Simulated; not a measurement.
# SnTe2N2H4, a composed functional: a self-consistent calculation at fixed positions

Program: an electronic-structure code (development build), plane waves with its own PAW datasets. The cell is a known structure type with other elements put in, at an estimated volume. It was generated, and needn't be a real material.

## Input

Lengths are in Å, energies in eV and positions fractional. Keys for the starting density, mixing and convergence are left out.

```yaml
crystal:
  lattice:
    - [0.0, 3.756045, 0.0]
    - [6.181452, -1.878022, 0.0]
    - [1.578341, 0.0, -5.610262]
  atoms:
    - { symbol: Sn, position: [0.0, 0.0, 0.0] }
    - { symbol: Te, position: [0.8812, 0.7624, 0.7537] }
    - { symbol: Te, position: [0.1188, 0.2376, 0.2463] }
    - { symbol: "N", position: [0.6067, 0.2134, 0.7706] }
    - { symbol: "N", position: [0.3933, 0.7866, 0.2294] }
    - { symbol: H, position: [0.61, 0.22, 0.566] }
    - { symbol: H, position: [0.39, 0.78, 0.434] }
    - { symbol: H, position: [0.701, 0.402, 0.7762] }
    - { symbol: H, position: [0.299, 0.598, 0.2238] }
kpoints:
  mp_grid: { grid: [5, 3, 3], shift: [0.5, 0.5, 0.0] }
magnetization:
  spin_polarized: false
scf:
  occupations: { method: fermi_dirac, width: 0.0195 }
  lower_state_search: "off"
hamiltonian:
  pseudopotentials: { kind: paw }
  xc: { exchange: r2scan, correlation: pbesol }
basis:
  ecutwfc: 500
```

## Result

- Free energy: -20888.1494 eV per cell, -2320.9055 eV per atom (its zero depends on the PAW datasets)
- Energy extrapolated to zero smearing: -20888.1468 eV per cell
- Valence electrons: 60
- k-points at the start of the run: 23
- Spin: not polarised

Electrons near each atom are the smooth valence density's integral over a sphere (radii in Å: Sn 1.40, Te 1.40, N 1.02, H 0.66). The spheres may overlap, only waves up to 11 Å⁻¹ are summed, and the values aren't ionic charges.

| Atom | Electrons |
|---|---|
| Sn 1 | 12.62 |
| Te 2 | 14.29 |
| Te 3 | 14.29 |
| N 4 | 4.94 |
| N 5 | 4.94 |
| H 6 | 0.73 |
| H 7 | 0.73 |
| H 8 | 0.75 |
| H 9 | 0.75 |

Long-wave Fourier components of the smooth valence density, as its integral over the cell times exp(-iG·r), in electrons:

| h k l | d, Å | Re | Im |
|---|---|---|---|
| 0 1 0 | 5.950 | 14.9 | 0.00 |
| 0 0 1 | 5.610 | 12.1 | 0.00 |
| 0 1 1 | 4.779 | -4.55 | 0.00 |
| 0 1 -1 | 3.622 | 21.8 | 0.00 |
| 1 0 0 | 3.582 | 17.6 | 0.00 |
| 1 -1 0 | 3.582 | 17.6 | 0.00 |
| 1 0 1 | 3.137 | -10.3 | 0.00 |
| 1 -1 -1 | 3.137 | -10.3 | 0.00 |
| 0 2 1 | 2.984 | 7.04 | 0.00 |
| 0 2 0 | 2.975 | -17.1 | 0.00 |
| 1 0 -1 | 2.913 | 26.1 | 0.00 |
| 1 -1 1 | 2.913 | 26.1 | 0.00 |
| 0 1 2 | 2.853 | 6.04 | 0.00 |
| 0 0 2 | 2.805 | -16.6 | 0.00 |

This state isn't known to be the ground state.
